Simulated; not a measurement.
# Cu2Ga2Se4, PBE: a self-consistent calculation at fixed positions

Program: an electronic-structure code (development build), plane waves with its own PAW datasets. The cell is strained, with displaced atoms. It was generated, and needn't be a real material.

## Input

Lengths are in Å, energies in eV and positions fractional. Keys for the starting density, mixing and convergence are left out.

```yaml
crystal:
  lattice:
    - [-0.104937, 5.667515, -0.027473]
    - [5.472978, -0.104937, 0.097481]
    - [2.588381, 2.808244, -5.524896]
  atoms:
    - { symbol: Cu, position: [0.028165, 0.983862, 0.991212] }
    - { symbol: Cu, position: [0.734108, 0.234491, 0.508142] }
    - { symbol: Ga, position: [0.494851, 0.499839, 0.987411] }
    - { symbol: Ga, position: [0.26312, 0.761175, 0.513968] }
    - { symbol: Se, position: [0.381208, 0.409855, 0.764678] }
    - { symbol: Se, position: [0.616313, 0.103761, 0.262441] }
    - { symbol: Se, position: [0.868729, 0.870736, 0.737396] }
    - { symbol: Se, position: [0.131606, 0.633545, 0.243508] }
kpoints:
  mp_grid: { grid: [4, 4, 3], shift: [0.5, 0.5, 0.0] }
magnetization:
  spin_polarized: false
scf:
  occupations: { method: fermi_dirac }
  lower_state_search: "off"
hamiltonian:
  pseudopotentials: { kind: paw }
  xc: pbe
basis:
  ecutwfc: 420
```

## Result

- Free energy: -42694.8999 eV per cell, -5336.8625 eV per atom (its zero depends on the PAW datasets)
- Energy extrapolated to zero smearing: -42694.8996 eV per cell
- Valence electrons: 128
- k-points at the start of the run: 24
- Spin: not polarised

Electrons near each atom are the smooth valence density's integral over a sphere (radii in Å: Cu 1.40, Ga 1.40, Se 1.40). The spheres may overlap, only waves up to 11 Å⁻¹ are summed, and the values aren't ionic charges.

| Atom | Electrons |
|---|---|
| Cu 1 | 18.52 |
| Cu 2 | 18.56 |
| Ga 3 | 12.53 |
| Ga 4 | 12.31 |
| Se 5 | 15.45 |
| Se 6 | 15.21 |
| Se 7 | 15.20 |
| Se 8 | 15.15 |

Long-wave Fourier components of the smooth valence density, as its integral over the cell times exp(-iG·r), in electrons:

| h k l | d, Å | Re | Im |
|---|---|---|---|
| 0 0 1 | 5.557 | -0.33 | 3.64 |
| 1 0 1 | 5.064 | 6.46 | -12.1 |
| 1 0 0 | 5.029 | 1.48 | 2.44 |
| 0 1 0 | 4.975 | 7.99 | 0.23 |
| 0 1 1 | 4.840 | -0.35 | 3.74 |
| 1 -1 0 | 4.010 | -0.79 | -0.77 |
| 1 1 1 | 3.862 | 1.19 | 4.07 |
| 1 -1 1 | 3.301 | 48.0 | 42.0 |
| 1 -1 -1 | 3.204 | 49.7 | -48.8 |
| 1 1 0 | 3.200 | 49.3 | 45.4 |
| 1 1 2 | 3.144 | 45.4 | -42.7 |
| 0 1 -1 | 3.118 | 1.70 | 9.74 |
| 1 0 2 | 3.113 | 5.60 | -1.20 |
| 1 0 -1 | 3.088 | 8.44 | -10.9 |

This state isn't known to be the ground state.
